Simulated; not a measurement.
# Ag10Sb10Li20, r2SCAN: a self-consistent calculation at fixed positions

Program: an electronic-structure code (development build), plane waves with its own PAW datasets. The cell is a slab in vacuum. It was generated, and needn't be a real material.

## Input

Lengths are in Å, energies in eV and positions fractional. Keys for the starting density, mixing and convergence are left out.

```yaml
crystal:
  lattice:
    - [4.71302, 0.0, 0.0]
    - [-0.208846, 6.617619, 0.0]
    - [0.0, 0.0, 38.34546814]
  atoms:
    - { symbol: Ag, position: [0.738404, 0.977225, 0.23424641] }
    - { symbol: Ag, position: [0.300565, 0.526483, 0.29629942] }
    - { symbol: Ag, position: [0.705046, 0.086734, 0.33653783] }
    - { symbol: Ag, position: [0.281959, 0.55295, 0.41712389] }
    - { symbol: Ag, position: [0.773029, 0.069029, 0.45823214] }
    - { symbol: Ag, position: [0.250266, 0.517714, 0.51996816] }
    - { symbol: Ag, position: [0.894717, 0.047527, 0.5878187] }
    - { symbol: Ag, position: [0.345288, 0.608809, 0.6441197] }
    - { symbol: Ag, position: [0.738961, 0.122112, 0.70607091] }
    - { symbol: Ag, position: [0.290582, 0.654326, 0.77461996] }
    - { symbol: Sb, position: [0.202864, 0.29685, 0.23400061] }
    - { symbol: Sb, position: [0.701848, 0.782203, 0.28689509] }
    - { symbol: Sb, position: [0.252377, 0.272598, 0.34687489] }
    - { symbol: Sb, position: [0.632314, 0.868442, 0.40215046] }
    - { symbol: Sb, position: [0.195998, 0.241023, 0.46515441] }
    - { symbol: Sb, position: [0.673199, 0.803791, 0.52762785] }
    - { symbol: Sb, position: [0.238077, 0.287349, 0.59093803] }
    - { symbol: Sb, position: [0.790675, 0.870794, 0.64909125] }
    - { symbol: Sb, position: [0.289747, 0.324505, 0.71137765] }
    - { symbol: Sb, position: [0.869362, 0.851927, 0.76019442] }
    - { symbol: Li, position: [0.738693, 0.578424, 0.22166896] }
    - { symbol: Li, position: [0.272587, 0.996138, 0.28361934] }
    - { symbol: Li, position: [0.815101, 0.56437, 0.35222964] }
    - { symbol: Li, position: [0.271848, 0.024639, 0.41325887] }
    - { symbol: Li, position: [0.67423, 0.587795, 0.46461645] }
    - { symbol: Li, position: [0.278985, 0.034774, 0.52656435] }
    - { symbol: Li, position: [0.78976, 0.519708, 0.59772623] }
    - { symbol: Li, position: [0.300085, 0.126291, 0.64722827] }
    - { symbol: Li, position: [0.676977, 0.608258, 0.70847682] }
    - { symbol: Li, position: [0.216283, 0.022777, 0.77373026] }
    - { symbol: Li, position: [0.238922, 0.755369, 0.2355193] }
    - { symbol: Li, position: [0.744783, 0.263849, 0.28599132] }
    - { symbol: Li, position: [0.137489, 0.805956, 0.35469762] }
    - { symbol: Li, position: [0.712106, 0.280755, 0.41071971] }
    - { symbol: Li, position: [0.161414, 0.791434, 0.470774] }
    - { symbol: Li, position: [0.763246, 0.293971, 0.53259858] }
    - { symbol: Li, position: [0.247842, 0.790903, 0.59505299] }
    - { symbol: Li, position: [0.707768, 0.284989, 0.65949784] }
    - { symbol: Li, position: [0.197943, 0.860055, 0.71132634] }
    - { symbol: Li, position: [0.745573, 0.320701, 0.77833104] }
kpoints:
  mp_grid: { grid: [4, 3, 1], shift: [0.5, 0.5, 0.0] }
magnetization:
  spin_polarized: false
scf:
  occupations: { method: fermi_dirac }
  lower_state_search: "off"
hamiltonian:
  pseudopotentials: { kind: paw }
  xc: r2scan
efield:
  axis: 3
  dipole_correction: true
  amplitude: -0.19
basis:
  ecutwfc: 500
```

## Result

- Free energy: -145138.2334 eV per cell, -3628.4558 eV per atom (its zero depends on the PAW datasets)
- Energy extrapolated to zero smearing: -145138.1896 eV per cell
- Valence electrons: 400
- k-points at the start of the run: 6
- Spin: not polarised

Electrons near each atom are the smooth valence density's integral over a sphere (radii in Å: Ag 1.40, Sb 1.40, Li 1.40). The spheres may overlap, only waves up to 11 Å⁻¹ are summed, and the values aren't ionic charges.

| Atom | Electrons |
|---|---|
| Ag 1 | 18.19 |
| Ag 2 | 18.27 |
| Ag 3 | 18.28 |
| Ag 4 | 18.11 |
| Ag 5 | 18.46 |
| Ag 6 | 18.08 |
| Ag 7 | 18.45 |
| Ag 8 | 18.11 |
| Ag 9 | 18.31 |
| Ag 10 | 18.12 |
| Sb 11 | 13.11 |
| Sb 12 | 13.42 |
| Sb 13 | 13.29 |
| Sb 14 | 13.40 |
| Sb 15 | 13.46 |
| Sb 16 | 13.20 |
| Sb 17 | 13.49 |
| Sb 18 | 13.28 |
| Sb 19 | 13.24 |
| Sb 20 | 13.45 |
| Li 21 | 2.53 |
| Li 22 | 2.86 |
| Li 23 | 2.59 |
| Li 24 | 3.47 |
| Li 25 | 2.65 |
| Li 26 | 2.82 |
| Li 27 | 2.64 |
| Li 28 | 2.92 |
| Li 29 | 2.77 |
| Li 30 | 3.32 |
| Li 31 | 2.63 |
| Li 32 | 2.86 |
| Li 33 | 2.58 |
| Li 34 | 2.81 |
| Li 35 | 2.69 |
| Li 36 | 2.53 |
| Li 37 | 2.85 |
| Li 38 | 3.20 |
| Li 39 | 2.80 |
| Li 40 | 2.31 |

Long-wave Fourier components of the smooth valence density, as its integral over the cell times exp(-iG·r), in electrons:

| h k l | d, Å | Re | Im |
|---|---|---|---|
| 0 0 1 | 38.346 | -203 | -4.52 |
| 0 0 2 | 19.173 | -65.1 | 5.31 |
| 0 0 3 | 12.782 | 47.8 | -0.18 |
| 0 0 4 | 9.586 | 53.4 | 0.54 |
| 0 0 5 | 7.669 | -7.67 | -13.4 |
| 0 1 0 | 6.618 | 23.4 | -1.53 |
| 0 1 1 | 6.521 | -25.6 | 7.81 |
| 0 1 -1 | 6.521 | 5.93 | 14.7 |
| 0 0 6 | 6.391 | -37.8 | 21.8 |
| 0 1 2 | 6.255 | -12.0 | -16.5 |
| 0 1 -2 | 6.255 | -4.81 | -5.73 |
| 0 1 3 | 5.877 | 11.2 | -10.1 |
| 0 1 -3 | 5.877 | 1.73 | -12.3 |
| 0 0 7 | 5.478 | -8.05 | -14.5 |

This state isn't known to be the ground state.
